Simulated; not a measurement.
# Br2N2Hf2, r2SCAN: a self-consistent calculation at fixed positions

Program: an electronic-structure code (development build), plane waves with its own PAW datasets. The cell is strained, with displaced atoms. It was generated, and needn't be a real material.

## Input

Lengths are in Å, energies in eV and positions fractional. Keys for the starting density, mixing and convergence are left out.

```yaml
crystal:
  lattice:
    - [4.005332, -0.050782, 0.076626]
    - [-0.043928, 3.693578, 0.152748]
    - [0.160903, 0.370792, 8.877434]
  atoms:
    - { symbol: Br, position: [0.291888, 0.203678, 0.314182] }
    - { symbol: Br, position: [0.705693, 0.723966, 0.649763] }
    - { symbol: "N", position: [0.269646, 0.245842, 0.96827] }
    - { symbol: "N", position: [0.760026, 0.797801, 0.044017] }
    - { symbol: Hf, position: [0.186226, 0.753013, 0.123822] }
    - { symbol: Hf, position: [0.76062, 0.281647, 0.921184] }
kpoints:
  mp_grid: { grid: [5, 5, 2], shift: [0.5, 0.5, 0.5] }
magnetization:
  spin_polarized: false
scf:
  occupations: { method: gaussian, width: 0.0352 }
  lower_state_search: "off"
hamiltonian:
  pseudopotentials: { kind: paw }
  xc: r2scan
basis:
  ecutwfc: 500
```

## Result

- Free energy: -37830.8040 eV per cell, -6305.1340 eV per atom (its zero depends on the PAW datasets)
- Energy extrapolated to zero smearing: -37830.8040 eV per cell
- Valence electrons: 76
- k-points at the start of the run: 25
- Spin: not polarised

Electrons near each atom are the smooth valence density's integral over a sphere (radii in Å: Br 1.40, N 1.02, Hf 1.40). The spheres may overlap, only waves up to 11 Å⁻¹ are summed, and the values aren't ionic charges.

| Atom | Electrons |
|---|---|
| Br 1 | 6.27 |
| Br 2 | 6.06 |
| N 3 | 5.09 |
| N 4 | 5.23 |
| Hf 5 | 24.42 |
| Hf 6 | 24.33 |

Long-wave Fourier components of the smooth valence density, as its integral over the cell times exp(-iG·r), in electrons:

| h k l | d, Å | Re | Im |
|---|---|---|---|
| 0 0 1 | 8.850 | 42.1 | -6.48 |
| 0 0 2 | 4.425 | 15.0 | -5.35 |
| 1 0 0 | 4.002 | 6.65 | 1.46 |
| 1 0 1 | 3.701 | -19.1 | -1.35 |
| 0 1 0 | 3.683 | -1.69 | 0.33 |
| 1 0 -1 | 3.595 | 33.1 | 8.18 |
| 0 1 1 | 3.506 | 15.8 | -7.70 |
| 0 1 -1 | 3.304 | -19.2 | -0.02 |
| 1 0 2 | 3.027 | -21.3 | 4.32 |
| 0 1 2 | 2.955 | 37.7 | -11.1 |
| 0 0 3 | 2.950 | 0.19 | 5.93 |
| 1 0 -2 | 2.913 | 23.8 | 15.8 |
| 1 -1 0 | 2.747 | -20.2 | -9.55 |
| 0 1 -2 | 2.721 | -37.5 | -5.36 |

This state isn't known to be the ground state.
